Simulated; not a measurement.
# Ga2Na2P4La4, r2SCAN with spin-orbit coupling: a self-consistent calculation at fixed positions

Program: an electronic-structure code (development build), plane waves with its own PAW datasets. The cell is a known structure type with other elements put in, at an estimated volume. It was generated, and needn't be a real material.

## Input

Lengths are in Å, energies in eV and positions fractional. Keys for the starting density, mixing and convergence are left out.

```yaml
crystal:
  lattice:
    - [0.0, 0.0, 6.176428]
    - [6.38099, 0.0, 0.0]
    - [3.190495, 6.990817, -3.088214]
  atoms:
    - { symbol: Ga, position: [0.75, 0.5, 0.0] }
    - { symbol: Ga, position: [0.25, 0.5, 0.0] }
    - { symbol: Na, position: [0.25, 0.0, 0.0] }
    - { symbol: Na, position: [0.75, 0.0, 0.0] }
    - { symbol: P, position: [0.59198, 0.60648, 0.18396] }
    - { symbol: P, position: [0.40802, 0.39352, 0.81604] }
    - { symbol: P, position: [0.90802, 0.79044, 0.81604] }
    - { symbol: P, position: [0.09198, 0.20956, 0.18396] }
    - { symbol: La, position: [0.82476, 0.41737, 0.64952] }
    - { symbol: La, position: [0.17524, 0.58263, 0.35048] }
    - { symbol: La, position: [0.67524, 0.06689, 0.35048] }
    - { symbol: La, position: [0.32476, 0.93311, 0.64952] }
kpoints:
  mp_grid: { grid: [3, 3, 3], shift: [0.0, 0.0, 0.5] }
magnetization:
  noncollinear: true
  spin_orbit: true
scf:
  occupations: { method: gaussian, width: 0.0277 }
hamiltonian:
  pseudopotentials: { kind: paw_fr }
  xc: r2scan
basis:
  ecutwfc: 500
```

## Result

- Free energy: -38598.1917 eV per cell, -3216.5160 eV per atom (its zero depends on the PAW datasets)
- Energy extrapolated to zero smearing: -38598.1888 eV per cell
- Valence electrons: 108
- k-points at the start of the run: 8
- Spin: spinor wavefunctions, with every site's spin moment under 0.01 μB

Electrons near each atom are the smooth valence density's integral over a sphere (radii in Å: Ga 1.40, Na 1.40, P 1.39, La 1.40). The spheres may overlap, only waves up to 11 Å⁻¹ are summed, and the values aren't ionic charges.

| Atom | Electrons |
|---|---|
| Ga 1 | 12.47 |
| Ga 2 | 12.47 |
| Na 3 | 8.51 |
| Na 4 | 8.51 |
| P 5 | 4.61 |
| P 6 | 4.61 |
| P 7 | 4.61 |
| P 8 | 4.61 |
| La 9 | 8.19 |
| La 10 | 8.19 |
| La 11 | 8.19 |
| La 12 | 8.19 |

Long-wave Fourier components of the smooth valence density, as its integral over the cell times exp(-iG·r), in electrons:

| h k l | d, Å | Re | Im |
|---|---|---|---|
| 0 0 1 | 6.991 | 26.2 | 0.00 |
| 0 1 0 | 5.805 | -10.5 | 0.00 |
| 0 1 1 | 5.805 | -10.5 | 0.00 |
| 0 1 2 | 3.764 | -6.23 | 0.00 |
| 0 1 -1 | 3.764 | -6.23 | 0.00 |
| 1 1 1 | 3.747 | 8.25 | 0.00 |
| 1 1 -1 | 3.747 | -8.25 | 0.00 |
| 1 -1 0 | 3.747 | -8.25 | 0.00 |
| 1 -1 -2 | 3.747 | 8.25 | 0.00 |
| 0 0 2 | 3.495 | 21.4 | 0.00 |
| 0 2 1 | 3.191 | 8.57 | 0.00 |
| 2 0 -1 | 3.088 | -8.00 | 0.00 |
| 0 2 0 | 2.902 | 37.2 | 0.00 |
| 0 2 2 | 2.902 | 37.2 | 0.00 |

This state isn't known to be the ground state.
